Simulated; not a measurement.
# Co5Gd, LDA: a self-consistent calculation at fixed positions

Program: an electronic-structure code (development build), plane waves with its own PAW datasets. The cell is strained, with displaced atoms. It was generated, and needn't be a real material.

## Input

Lengths are in Å, energies in eV and positions fractional. Keys for the starting density, mixing and convergence are left out.

```yaml
crystal:
  lattice:
    - [4.811972, -0.008881, -0.002772]
    - [-2.413677, 4.175379, -0.027024]
    - [-0.002229, -0.026383, 3.854666]
  atoms:
    - { symbol: Co, position: [0.492638, 0.989792, 0.489769], spin: 3, spin_axis: [0.4469, -0.00695, 0.89456] }
    - { symbol: Co, position: [0.507764, 0.504414, 0.50102], spin: 3, spin_axis: [0.44753, 0.00529, -0.89426] }
    - { symbol: Co, position: [0.997331, 0.504775, 0.495125], spin: 3, spin_axis: [0.4469, -0.00695, 0.89456] }
    - { symbol: Co, position: [0.332796, 0.656138, 0.008151], spin: 3, spin_axis: [0.44753, 0.00529, -0.89426] }
    - { symbol: Co, position: [0.680603, 0.337121, 0.997005], spin: 3, spin_axis: [0.4469, -0.00695, 0.89456] }
    - { symbol: Gd, position: [0.005726, 0.00298, 0.974669], spin: 7, spin_axis: [0.44753, 0.00529, -0.89426] }
kpoints:
  mp_grid: { grid: [4, 4, 5], shift: [0.5, 0.0, 0.5] }
magnetization:
  noncollinear: true
  spin_orbit: false
scf:
  occupations: { method: fermi_dirac, width: 0.0823 }
hamiltonian:
  pseudopotentials: { kind: paw }
  xc: lda
basis:
  ecutwfc: 420
```

## Result

- Free energy: -34441.2997 eV per cell, -5740.2166 eV per atom (its zero depends on the PAW datasets)
- Energy extrapolated to zero smearing: -34441.1930 eV per cell
- Valence electrons: 103
- k-points at the start of the run: 40
- Spin: spinor wavefunctions
- Total spin moment of the cell: about (0.2, 0.0, -0.7) μB

Electrons near each atom are the smooth valence density's integral over a sphere (radii in Å: Co 1.39, Gd 1.40). The spheres may overlap, only waves up to 11 Å⁻¹ are summed, and the values aren't ionic charges. The spin moments are the program's own, under a smooth weight round each atom that overlaps its neighbours', so an atom can show some of a neighbour's spin and they needn't add up to the total.

| Atom | Electrons | Spin moment (x, y, z), μB |
|---|---|---|
| Co 1 | 17.07 | -0.37, -0.01, 1.27 |
| Co 2 | 17.10 | -0.37, -0.01, 1.26 |
| Co 3 | 17.13 | -0.36, -0.01, 1.25 |
| Co 4 | 17.10 | -0.36, -0.01, 1.25 |
| Co 5 | 17.08 | -0.36, -0.01, 1.25 |
| Gd 6 | 15.97 | 1.89, 0.04, -6.48 |

Long-wave Fourier components of the smooth valence density, as its integral over the cell times exp(-iG·r), in electrons:

| h k l | d, Å | Re | Im |
|---|---|---|---|
| 1 -1 0 | 4.175 | -15.6 | -0.04 |
| 0 1 0 | 4.171 | -16.8 | 1.18 |
| 1 0 0 | 4.161 | -14.5 | 0.36 |
| 0 0 1 | 3.854 | -1.56 | 0.30 |
| 0 1 -1 | 2.850 | 8.13 | -3.29 |
| 1 -1 1 | 2.840 | 10.6 | 4.18 |
| 1 0 -1 | 2.839 | 11.5 | -2.23 |
| 1 -1 -1 | 2.824 | 8.95 | -1.75 |
| 1 0 1 | 2.817 | 9.94 | 2.01 |
| 0 1 1 | 2.812 | 9.62 | -0.66 |
| 1 -2 0 | 2.411 | 19.2 | -0.16 |
| 2 -1 0 | 2.406 | 19.2 | -2.38 |
| 1 1 0 | 2.404 | 19.2 | -2.83 |
| 2 -2 0 | 2.087 | 26.6 | 1.16 |

This state isn't known to be the ground state.
